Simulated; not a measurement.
# Ge2Ag2K, PBE0: a self-consistent calculation at fixed positions

Program: an electronic-structure code (development build), plane waves with its own PAW datasets. The cell is a known structure type with other elements put in, at an estimated volume. It was generated, and needn't be a real material.

## Input

Lengths are in Å, energies in eV and positions fractional. Keys for the starting density, mixing and convergence are left out.

```yaml
crystal:
  lattice:
    - [0.0, 4.609707, 0.0]
    - [4.609707, 0.0, 0.0]
    - [2.304853, 2.304853, -5.379669]
  atoms:
    - { symbol: Ge, position: [0.38, 0.38, 0.24] }
    - { symbol: Ge, position: [0.62, 0.62, 0.76] }
    - { symbol: Ag, position: [0.75, 0.25, 0.5] }
    - { symbol: Ag, position: [0.25, 0.75, 0.5] }
    - { symbol: K, position: [0.0, 0.0, 0.0] }
kpoints:
  mp_grid: { grid: [3, 3, 2], shift: [0, 0, 0] }
magnetization:
  spin_polarized: false
scf:
  occupations: { method: fermi_dirac }
hamiltonian:
  pseudopotentials: { kind: paw }
  xc: pbe0
basis:
  ecutwfc: 420
```

## Result

The hybrid ran on the mesh above. Its free energy and density were then corrected to a 4×4×4 mesh, by adding the change that a PBE run showed between the two meshes.

- Free energy: -25316.5948 eV per cell, -5063.3190 eV per atom (its zero depends on the PAW datasets)
- Valence electrons: 75
- k-points at the start of the run: 8
- Spin: not polarised

Electrons near each atom are the smooth valence density's integral over a sphere (radii in Å: Ge 1.40, Ag 1.40, K 1.40). The spheres may overlap, only waves up to 11 Å⁻¹ are summed, and the values aren't ionic charges.

| Atom | Electrons |
|---|---|
| Ge 1 | 12.80 |
| Ge 2 | 12.80 |
| Ag 3 | 18.11 |
| Ag 4 | 18.11 |
| K 5 | 7.87 |

Long-wave Fourier components of the smooth valence density, as its integral over the cell times exp(-iG·r), in electrons:

| h k l | d, Å | Re | Im |
|---|---|---|---|
| 0 0 1 | 5.380 | -24.3 | 0.00 |
| 0 1 0 | 4.237 | -10.1 | 0.00 |
| 0 1 1 | 4.237 | -10.1 | 0.00 |
| 1 0 0 | 4.237 | -10.1 | 0.00 |
| 1 0 1 | 4.237 | -10.1 | 0.00 |
| 1 -1 0 | 3.260 | -1.22 | 0.00 |
| 1 1 1 | 3.260 | -1.20 | 0.00 |
| 0 1 2 | 2.831 | 16.6 | 0.00 |
| 0 1 -1 | 2.831 | 16.6 | 0.00 |
| 1 0 2 | 2.831 | 16.6 | 0.00 |
| 1 0 -1 | 2.831 | 16.6 | 0.00 |
| 1 1 2 | 2.788 | 29.8 | 0.00 |
| 1 -1 1 | 2.788 | 29.7 | 0.00 |
| 1 -1 -1 | 2.788 | 29.7 | 0.00 |

This state isn't known to be the ground state.
